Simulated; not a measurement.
# H6Cs2Be2, PBE: a self-consistent calculation at fixed positions

Program: an electronic-structure code (development build), plane waves with its own PAW datasets. The cell is strained, with displaced atoms. It was generated, and needn't be a real material.

## Input

Lengths are in Å, energies in eV and positions fractional. Keys for the starting density, mixing and convergence are left out.

```yaml
crystal:
  lattice:
    - [5.003608, 0.066072, 0.075539]
    - [0.076949, 6.05171, 0.113906]
    - [-2.265462, 0.111823, 7.606776]
  atoms:
    - { symbol: H, position: [0.902414, 0.262571, 0.664146] }
    - { symbol: H, position: [0.148414, 0.775287, 0.366971] }
    - { symbol: Cs, position: [0.185277, 0.758565, 0.778485] }
    - { symbol: Cs, position: [0.813997, 0.23578, 0.228921] }
    - { symbol: H, position: [0.654956, 0.435758, 0.824076] }
    - { symbol: H, position: [0.286338, 0.943322, 0.161596] }
    - { symbol: H, position: [0.303374, 0.556075, 0.18033] }
    - { symbol: H, position: [0.696786, 0.072183, 0.828048] }
    - { symbol: Be, position: [0.775763, 0.249921, 0.77103] }
    - { symbol: Be, position: [0.233786, 0.752197, 0.246283] }
kpoints:
  mp_grid: { grid: [4, 3, 3], shift: [0.5, 0.5, 0.0] }
magnetization:
  spin_polarized: false
scf:
  occupations: { method: fermi_dirac }
  lower_state_search: "off"
hamiltonian:
  pseudopotentials: { kind: paw }
  xc: pbe
basis:
  ecutwfc: 420
```

## Result

- Free energy: -11622.4250 eV per cell, -1162.2425 eV per atom (its zero depends on the PAW datasets)
- Energy extrapolated to zero smearing: -11622.4250 eV per cell
- Valence electrons: 28
- k-points at the start of the run: 18
- Spin: not polarised

Electrons near each atom are the smooth valence density's integral over a sphere (radii in Å: H 0.66, Cs 1.40, Be 1.31). The spheres may overlap, only waves up to 11 Å⁻¹ are summed, and the values aren't ionic charges.

| Atom | Electrons |
|---|---|
| H 1 | 0.78 |
| H 2 | 0.80 |
| Cs 3 | 6.68 |
| Cs 4 | 6.68 |
| H 5 | 0.70 |
| H 6 | 0.71 |
| H 7 | 0.70 |
| H 8 | 0.75 |
| Be 9 | 2.67 |
| Be 10 | 2.58 |

Long-wave Fourier components of the smooth valence density, as its integral over the cell times exp(-iG·r), in electrons:

| h k l | d, Å | Re | Im |
|---|---|---|---|
| 0 0 1 | 7.636 | 3.25 | 0.13 |
| 0 1 0 | 6.047 | 1.01 | -0.14 |
| 0 1 1 | 4.828 | -5.60 | -0.45 |
| 1 0 0 | 4.815 | 4.72 | -0.41 |
| 1 0 -1 | 4.688 | -4.15 | 0.02 |
| 0 1 -1 | 4.658 | 5.75 | 0.31 |
| 1 1 0 | 3.833 | 13.2 | -0.04 |
| 0 0 2 | 3.818 | -12.9 | 0.68 |
| 1 1 -1 | 3.726 | 3.36 | 0.39 |
| 1 -1 0 | 3.704 | -11.6 | 0.08 |
| 1 -1 -1 | 3.684 | -3.97 | -0.12 |
| 1 0 1 | 3.650 | 0.81 | 0.09 |
| 1 0 -2 | 3.488 | -3.23 | -0.07 |
| 0 1 2 | 3.284 | -2.82 | 0.63 |

This state isn't known to be the ground state.
